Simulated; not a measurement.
# Br7Ta2, r2SCAN: a self-consistent calculation at fixed positions

Program: an electronic-structure code (development build), plane waves with its own PAW datasets. The cell is a crystal's, with a point defect. It was generated, and needn't be a real material.

## Input

Lengths are in Å, energies in eV and positions fractional. Keys for the starting density, mixing and convergence are left out.

```yaml
crystal:
  lattice:
    - [-0.306696, 7.287512, 0.33925]
    - [4.499739, -3.600094, 4.796338]
    - [4.274586, 3.234198, -4.577222]
  atoms:
    - { symbol: Br, position: [0.335591, 0.805957, 0.141177] }
    - { symbol: Br, position: [0.262046, 0.738642, 0.693719] }
    - { symbol: Br, position: [0.222268, 0.26019, 0.304465] }
    - { symbol: Br, position: [0.733594, 0.253517, 0.301701] }
    - { symbol: Br, position: [0.773668, 0.745924, 0.702811] }
    - { symbol: Br, position: [0.219117, 0.24595, 0.809306] }
    - { symbol: Br, position: [0.781991, 0.757307, 0.190793] }
    - { symbol: Ta, position: [0.216474, 0.003035, 0.996318] }
    - { symbol: Ta, position: [0.782353, 0.00174, 0.993] }
kpoints:
  mp_grid: { grid: [3, 3, 3], shift: [0.5, 0.5, 0.0] }
magnetization:
  spin_polarized: false
scf:
  occupations: { method: fermi_dirac, width: 0.02 }
  lower_state_search: "off"
hamiltonian:
  pseudopotentials: { kind: paw }
  xc: r2scan
total_charge: -2
basis:
  ecutwfc: 500
```

## Result

- Free energy: -39435.2600 eV per cell, -4381.6956 eV per atom (its zero depends on the PAW datasets)
- Energy extrapolated to zero smearing: -39435.2495 eV per cell
- Valence electrons: 77
- k-points at the start of the run: 14
- Spin: not polarised

Electrons near each atom are the smooth valence density's integral over a sphere (radii in Å: Br 1.40, Ta 1.40). The spheres may overlap, only waves up to 11 Å⁻¹ are summed, and the values aren't ionic charges.

| Atom | Electrons |
|---|---|
| Br 1 | 6.24 |
| Br 2 | 6.21 |
| Br 3 | 6.22 |
| Br 4 | 6.21 |
| Br 5 | 6.27 |
| Br 6 | 6.22 |
| Br 7 | 6.20 |
| Ta 8 | 11.18 |
| Ta 9 | 11.19 |

Long-wave Fourier components of the smooth valence density, as its integral over the cell times exp(-iG·r), in electrons:

| h k l | d, Å | Re | Im |
|---|---|---|---|
| 0 1 0 | 6.566 | 23.3 | 5.10 |
| 0 0 1 | 6.420 | 22.1 | -3.70 |
| 1 0 0 | 6.083 | 4.51 | -4.82 |
| 1 -1 0 | 5.827 | 9.67 | 1.63 |
| 1 -1 1 | 5.553 | 4.81 | 4.88 |
| 1 0 1 | 5.364 | 8.90 | -0.26 |
| 0 1 -1 | 4.839 | 26.9 | 3.53 |
| 0 1 1 | 4.376 | 13.7 | 1.78 |
| 1 0 -1 | 3.840 | -2.02 | -3.56 |
| 1 1 0 | 3.753 | -1.85 | -2.58 |
| 1 -1 -1 | 3.652 | 4.18 | -2.76 |
| 2 -1 1 | 3.622 | -17.7 | -1.17 |
| 1 -2 1 | 3.615 | -1.42 | 3.27 |
| 1 -2 0 | 3.574 | 1.42 | 3.60 |

This state isn't known to be the ground state.
